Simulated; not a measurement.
# Te2Yb2, PBE: a self-consistent calculation at fixed positions

Program: an electronic-structure code (development build), plane waves with its own PAW datasets. The cell matches entry 1540129 of the Crystallography Open Database, at 0.973 times its volume per atom.

## Input

Lengths are in Å, energies in eV and positions fractional. Keys for the starting density, mixing and convergence are left out.

```yaml
crystal:
  lattice:
    - [3.15438814, 3.15438814, 6.30877627]
    - [6.30877627, 3.15438814, 3.15438814]
    - [3.15438814, 6.30877627, 3.15438814]
  symmetry: { detect: false, time_reversal: true }
  atoms:
    - { symbol: Te, position: [0.0, 0.0, 0.0] }
    - { symbol: Te, position: [0.5, 0.5, 0.5] }
    - { symbol: Yb, position: [0.25, 0.25, 0.25], spin: 1.0 }
    - { symbol: Yb, position: [0.75, 0.75, 0.75], spin: 1.0 }
kpoints:
  mp_grid: { grid: [5, 5, 5], shift: [0.0, 0.0, 0.0] }
magnetization:
  spin_polarized: true
scf:
  occupations: { method: fermi_dirac, width: 0.0357 }
  lower_state_search: "off"
hamiltonian:
  pseudopotentials: { kind: paw }
  xc: pbe
basis:
  ecutwfc: 420
```

## Result

- Free energy: -41556.0590 eV per cell, -10389.0148 eV per atom (its zero depends on the PAW datasets)
- Energy extrapolated to zero smearing: -41556.0517 eV per cell
- Valence electrons: 80
- k-points at the start of the run: 63
- Spin: collinear, with every site's spin moment under 0.01 μB

Electrons near each atom are the smooth valence density's integral over a sphere (radii in Å: Te 1.40, Yb 1.40). The spheres may overlap, only waves up to 11 Å⁻¹ are summed, and the values aren't ionic charges.

| Atom | Electrons |
|---|---|
| Te 1 | 14.27 |
| Te 2 | 14.27 |
| Yb 3 | 22.02 |
| Yb 4 | 22.02 |

Long-wave Fourier components of the smooth valence density, as its integral over the cell times exp(-iG·r), in electrons:

| h k l | d, Å | Re | Im |
|---|---|---|---|
| 2 2 2 | 3.642 | -14.4 | 0.00 |
| 0 1 1 | 3.642 | -14.4 | 0.00 |
| 1 0 1 | 3.642 | -14.4 | 0.00 |
| 1 1 0 | 3.642 | -14.4 | 0.00 |
| 1 2 1 | 3.154 | 53.6 | 0.00 |
| 1 1 2 | 3.154 | 53.6 | 0.00 |
| 2 1 1 | 3.154 | 53.6 | 0.00 |
| 2 3 3 | 2.231 | 40.4 | 0.00 |
| 3 2 3 | 2.231 | 40.4 | 0.00 |
| 3 3 2 | 2.231 | 40.4 | 0.00 |
| 0 1 -1 | 2.231 | 40.4 | 0.00 |
| 1 -1 0 | 2.231 | 40.4 | 0.00 |
| 1 0 -1 | 2.231 | 40.4 | 0.00 |
| 3 4 3 | 1.902 | -11.7 | 0.00 |

This state isn't known to be the ground state.
